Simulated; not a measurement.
# Si2Ag2SrSn2Li4Au2, r2SCAN: a self-consistent calculation at fixed positions

Program: an electronic-structure code (development build), plane waves with its own PAW datasets. The cell is a stack of two films. It was generated, and needn't be a real material.

## Input

Lengths are in Å, energies in eV and positions fractional. Keys for the starting density, mixing and convergence are left out.

```yaml
crystal:
  lattice:
    - [4.526627, 0.092129, 0.048017]
    - [-0.092129, -4.437165, -0.003092]
    - [0.128137, 0.008251, 11.643401]
  atoms:
    - { symbol: Si, position: [0.057968, 0.631931, 0.37221] }
    - { symbol: Si, position: [0.102301, 0.694073, 0.173072] }
    - { symbol: Ag, position: [0.569042, 0.583001, 0.071519] }
    - { symbol: Ag, position: [0.034497, 0.147202, 0.056399] }
    - { symbol: Sr, position: [0.559094, 0.099409, 0.253222] }
    - { symbol: Sn, position: [0.641549, 0.199361, 0.651159] }
    - { symbol: Sn, position: [0.061796, 0.671513, 0.936793] }
    - { symbol: Li, position: [0.095246, 0.665914, 0.656382] }
    - { symbol: Li, position: [0.638956, 0.196451, 0.910345] }
    - { symbol: Li, position: [0.16973, 0.237549, 0.485116] }
    - { symbol: Li, position: [0.6515, 0.681847, 0.787368] }
    - { symbol: Au, position: [0.621221, 0.670565, 0.499779] }
    - { symbol: Au, position: [0.124412, 0.205614, 0.802231] }
kpoints:
  mp_grid: { grid: [4, 4, 2], shift: [0.0, 0.0, 0.5] }
magnetization:
  spin_polarized: false
scf:
  occupations: { method: fermi_dirac, width: 0.02 }
  lower_state_search: "off"
hamiltonian:
  pseudopotentials: { kind: paw }
  xc: r2scan
basis:
  ecutwfc: 500
```

## Result

- Free energy: -59268.7073 eV per cell, -4559.1313 eV per atom (its zero depends on the PAW datasets)
- Energy extrapolated to zero smearing: -59268.7038 eV per cell
- Valence electrons: 134
- k-points at the start of the run: 16
- Spin: not polarised

Electrons near each atom are the smooth valence density's integral over a sphere (radii in Å: Si 1.40, Ag 1.40, Sr 1.40, Sn 1.40, Li 1.40, Au 1.40). The spheres may overlap, only waves up to 11 Å⁻¹ are summed, and the values aren't ionic charges.

| Atom | Electrons |
|---|---|
| Si 1 | 3.34 |
| Si 2 | 3.59 |
| Ag 3 | 18.31 |
| Ag 4 | 18.38 |
| Sr 5 | 8.11 |
| Sn 6 | 12.32 |
| Sn 7 | 12.57 |
| Li 8 | 2.73 |
| Li 9 | 3.06 |
| Li 10 | 2.82 |
| Li 11 | 2.86 |
| Au 12 | 17.90 |
| Au 13 | 18.02 |

Long-wave Fourier components of the smooth valence density, as its integral over the cell times exp(-iG·r), in electrons:

| h k l | d, Å | Re | Im |
|---|---|---|---|
| 0 0 1 | 11.641 | 23.6 | 10.2 |
| 0 0 2 | 5.821 | 22.0 | -14.3 |
| 1 0 0 | 4.523 | 1.98 | 7.85 |
| 0 1 0 | 4.434 | -7.01 | -7.17 |
| 1 0 1 | 4.247 | 29.5 | -3.20 |
| 1 0 -1 | 4.186 | 18.8 | -26.2 |
| 0 1 -1 | 4.145 | -13.3 | -10.3 |
| 0 1 1 | 4.143 | 13.5 | -6.00 |
| 0 0 3 | 3.881 | -4.14 | -17.8 |
| 1 0 2 | 3.609 | 13.0 | 25.8 |
| 1 0 -2 | 3.535 | -16.2 | -5.91 |
| 0 1 -2 | 3.529 | -11.9 | 22.4 |
| 0 1 2 | 3.526 | -22.0 | 24.5 |
| 1 -1 0 | 3.233 | 24.3 | 8.26 |

This state isn't known to be the ground state.
